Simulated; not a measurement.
# AgMn3N, r2SCAN: a self-consistent calculation at fixed positions

Program: an electronic-structure code (development build), plane waves with its own PAW datasets. The cell is a known structure type with other elements put in, then strained and with its atoms displaced. It was generated, and needn't be a real material.

## Input

Lengths are in Å, energies in eV and positions fractional. Keys for the starting density, mixing and convergence are left out.

```yaml
crystal:
  lattice:
    - [4.155772, 0.008672, 0.026589]
    - [0.008672, 4.209459, 0.007896]
    - [0.026589, 0.007896, 4.193356]
  atoms:
    - { symbol: Ag, position: [0.983853, 0.984072, 0.028052] }
    - { symbol: Mn, position: [0.015883, 0.474832, 0.501736] }
    - { symbol: Mn, position: [0.510638, 0.004346, 0.514987] }
    - { symbol: Mn, position: [0.51071, 0.496588, 0.99929] }
    - { symbol: "N", position: [0.507425, 0.501885, 0.499152] }
kpoints:
  mp_grid: { grid: [4, 4, 4], shift: [0.5, 0.5, 0.0] }
magnetization:
  spin_polarized: false
scf:
  occupations: { method: cold, width: 0.0383 }
  lower_state_search: "off"
hamiltonian:
  pseudopotentials: { kind: paw }
  xc: r2scan
basis:
  ecutwfc: 500
```

## Result

- Free energy: -19695.5203 eV per cell, -3939.1041 eV per atom (its zero depends on the PAW datasets)
- Energy extrapolated to zero smearing: -19695.5204 eV per cell
- Valence electrons: 69
- k-points at the start of the run: 32
- Spin: not polarised

Electrons near each atom are the smooth valence density's integral over a sphere (radii in Å: Ag 1.40, Mn 1.40, N 1.02). The spheres may overlap, only waves up to 11 Å⁻¹ are summed, and the values aren't ionic charges.

| Atom | Electrons |
|---|---|
| Ag 1 | 18.06 |
| Mn 2 | 14.34 |
| Mn 3 | 14.31 |
| Mn 4 | 14.31 |
| N 5 | 4.86 |

Long-wave Fourier components of the smooth valence density, as the integral over the cell of the density times exp(-iG·r), in electrons:

| h k l | d, Å | Re | Im |
|---|---|---|---|
| 0 1 0 | 4.209 | -0.89 | -0.97 |
| 0 0 1 | 4.193 | -1.14 | -1.36 |
| 1 0 0 | 4.155 | -1.04 | 2.14 |
| 0 1 1 | 2.976 | 5.46 | 1.53 |
| 1 0 1 | 2.970 | 5.43 | -0.94 |
| 0 1 -1 | 2.965 | 4.91 | 4.25 |
| 1 1 0 | 2.963 | 5.29 | 2.22 |
| 1 -1 0 | 2.951 | 5.79 | 2.03 |
| 1 0 -1 | 2.933 | 5.03 | 5.18 |
| 1 1 1 | 2.433 | 34.3 | -1.21 |
| 1 -1 1 | 2.421 | 33.8 | -6.03 |
| 1 1 -1 | 2.407 | 33.4 | 4.17 |
| 1 -1 -1 | 2.406 | 33.7 | -0.56 |
| 0 2 0 | 2.105 | 34.2 | 4.05 |

This state isn't known to be the ground state. Spin polarisation was switched off, and a magnetic state may lie much lower.
